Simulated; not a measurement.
# Au2O6NH3, r2SCAN: a self-consistent calculation at fixed positions

Program: an electronic-structure code (development build), plane waves with its own PAW datasets. The cell is a known structure type with other elements put in, then strained and with its atoms displaced. It was generated, and needn't be a real material.

## Input

Lengths are in Å, energies in eV and positions fractional. Keys for the starting density, mixing and convergence are left out.

```yaml
crystal:
  lattice:
    - [3.106532, 5.318549, 0.030595]
    - [-3.062986, 5.293408, -0.005798]
    - [0.01961, 0.007715, 3.304199]
  atoms:
    - { symbol: Au, position: [0.659045, 0.675238, 0.975099] }
    - { symbol: Au, position: [0.353468, 0.332726, 0.967612] }
    - { symbol: O, position: [0.997471, 0.19622, 0.003536] }
    - { symbol: O, position: [0.188746, 0.811765, 0.02771] }
    - { symbol: O, position: [0.800816, 0.977736, 0.956156] }
    - { symbol: "N", position: [0.993208, 0.987972, 0.990586] }
    - { symbol: O, position: [0.446073, 0.01193, 0.503701] }
    - { symbol: O, position: [0.980575, 0.554516, 0.503167] }
    - { symbol: O, position: [0.542651, 0.443762, 0.507952] }
    - { symbol: H, position: [0.309568, 0.005201, 0.521265] }
    - { symbol: H, position: [0.005464, 0.676583, 0.491215] }
    - { symbol: H, position: [0.686508, 0.308928, 0.483846] }
kpoints:
  mp_grid: { grid: [4, 4, 5], shift: [0.5, 0.5, 0.5] }
magnetization:
  spin_polarized: false
scf:
  occupations: { method: gaussian, width: 0.0803 }
  lower_state_search: "off"
hamiltonian:
  pseudopotentials: { kind: paw }
  xc: r2scan
basis:
  ecutwfc: 500
```

## Result

- Free energy: -30155.3698 eV per cell, -2512.9475 eV per atom (its zero depends on the PAW datasets)
- Energy extrapolated to zero smearing: -30155.3613 eV per cell
- Valence electrons: 82
- k-points at the start of the run: 40
- Spin: not polarised

Electrons near each atom are the smooth valence density's integral over a sphere (radii in Å: Au 1.40, O 0.95, N 1.02, H 0.66). The spheres may overlap, only waves up to 11 Å⁻¹ are summed, and the values aren't ionic charges.

| Atom | Electrons |
|---|---|
| Au 1 | 17.53 |
| Au 2 | 17.56 |
| O 3 | 5.94 |
| O 4 | 6.25 |
| O 5 | 6.09 |
| N 6 | 7.14 |
| O 7 | 5.85 |
| O 8 | 5.88 |
| O 9 | 5.86 |
| H 10 | 1.38 |
| H 11 | 1.49 |
| H 12 | 1.38 |

Long-wave Fourier components of the smooth valence density, as its integral over the cell times exp(-iG·r), in electrons:

| h k l | d, Å | Re | Im |
|---|---|---|---|
| 1 0 0 | 5.352 | -9.93 | 1.39 |
| 0 1 0 | 5.314 | -6.67 | 0.80 |
| 1 1 0 | 5.306 | -7.15 | 1.83 |
| 0 0 1 | 3.304 | 26.0 | 5.48 |
| 1 -1 0 | 3.084 | 21.4 | -3.12 |
| 2 1 0 | 3.079 | 19.6 | -2.96 |
| 1 2 0 | 3.058 | 19.5 | -2.45 |
| 1 0 1 | 2.827 | -0.25 | -1.83 |
| 0 1 -1 | 2.816 | 2.32 | 2.37 |
| 1 1 1 | 2.811 | 1.67 | -1.47 |
| 1 1 -1 | 2.799 | 5.17 | 2.86 |
| 0 1 1 | 2.796 | 4.05 | 0.39 |
| 1 0 -1 | 2.796 | 2.56 | 2.89 |
| 2 0 0 | 2.676 | 3.83 | 1.87 |

This state isn't known to be the ground state.
